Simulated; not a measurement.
# GdInPd2, r2SCAN: a self-consistent calculation at fixed positions

Program: an electronic-structure code (development build), plane waves with its own PAW datasets. The cell is a known structure type with other elements put in, at an estimated volume. It was generated, and needn't be a real material.

## Input

Lengths are in Å, energies in eV and positions fractional. Keys for the starting density, mixing and convergence are left out.

```yaml
crystal:
  lattice:
    - [0.0, 3.39087006, 3.39087006]
    - [3.39087006, 0.0, 3.39087006]
    - [3.39087006, 3.39087006, 0.0]
  atoms:
    - { symbol: Gd, position: [0.5, 0.5, 0.5] }
    - { symbol: In, position: [0.0, 0.0, 0.0] }
    - { symbol: Pd, position: [0.25, 0.25, 0.25] }
    - { symbol: Pd, position: [0.75, 0.75, 0.75] }
kpoints:
  mp_grid: { grid: [5, 5, 5], shift: [0.0, 0.0, 0.0] }
magnetization:
  spin_polarized: false
scf:
  occupations: { method: gaussian, width: 0.0251 }
  lower_state_search: standard
hamiltonian:
  pseudopotentials: { kind: paw }
  xc: r2scan
basis:
  ecutwfc: 500
```

## Result

- Free energy: -28924.5963 eV per cell, -7231.1491 eV per atom (its zero depends on the PAW datasets)
- Energy extrapolated to zero smearing: -28924.5947 eV per cell
- Valence electrons: 67
- k-points at the start of the run: 63 (the crystal's symmetry wasn't imposed)
- Spin: not polarised

Electrons near each atom are the smooth valence density's integral over a sphere (radii in Å: Gd 1.40, In 1.40, Pd 1.40). The spheres may overlap, only waves up to 11 Å⁻¹ are summed, and the values aren't ionic charges.

| Atom | Electrons |
|---|---|
| Gd 1 | 15.96 |
| In 2 | 11.54 |
| Pd 3 | 17.33 |
| Pd 4 | 17.33 |

Long-wave Fourier components of the smooth valence density, as its integral over the cell times exp(-iG·r), in electrons:

| h k l | d, Å | Re | Im |
|---|---|---|---|
| 0 0 1 | 3.915 | -3.53 | 0.00 |
| 0 1 0 | 3.915 | -3.53 | 0.00 |
| 1 0 0 | 3.915 | -3.53 | 0.00 |
| 1 1 1 | 3.915 | -3.53 | 0.00 |
| 0 1 1 | 3.391 | -5.61 | 0.00 |
| 1 0 1 | 3.391 | -5.61 | 0.00 |
| 1 1 0 | 3.391 | -5.61 | 0.00 |
| 0 1 -1 | 2.398 | 33.3 | 0.00 |
| 1 0 -1 | 2.398 | 33.3 | 0.00 |
| 1 1 2 | 2.398 | 33.3 | 0.00 |
| 1 -1 0 | 2.398 | 33.3 | 0.00 |
| 1 2 1 | 2.398 | 33.3 | 0.00 |
| 2 1 1 | 2.398 | 33.3 | 0.00 |
| 0 1 2 | 2.045 | -1.97 | 0.00 |

This state isn't known to be the ground state.
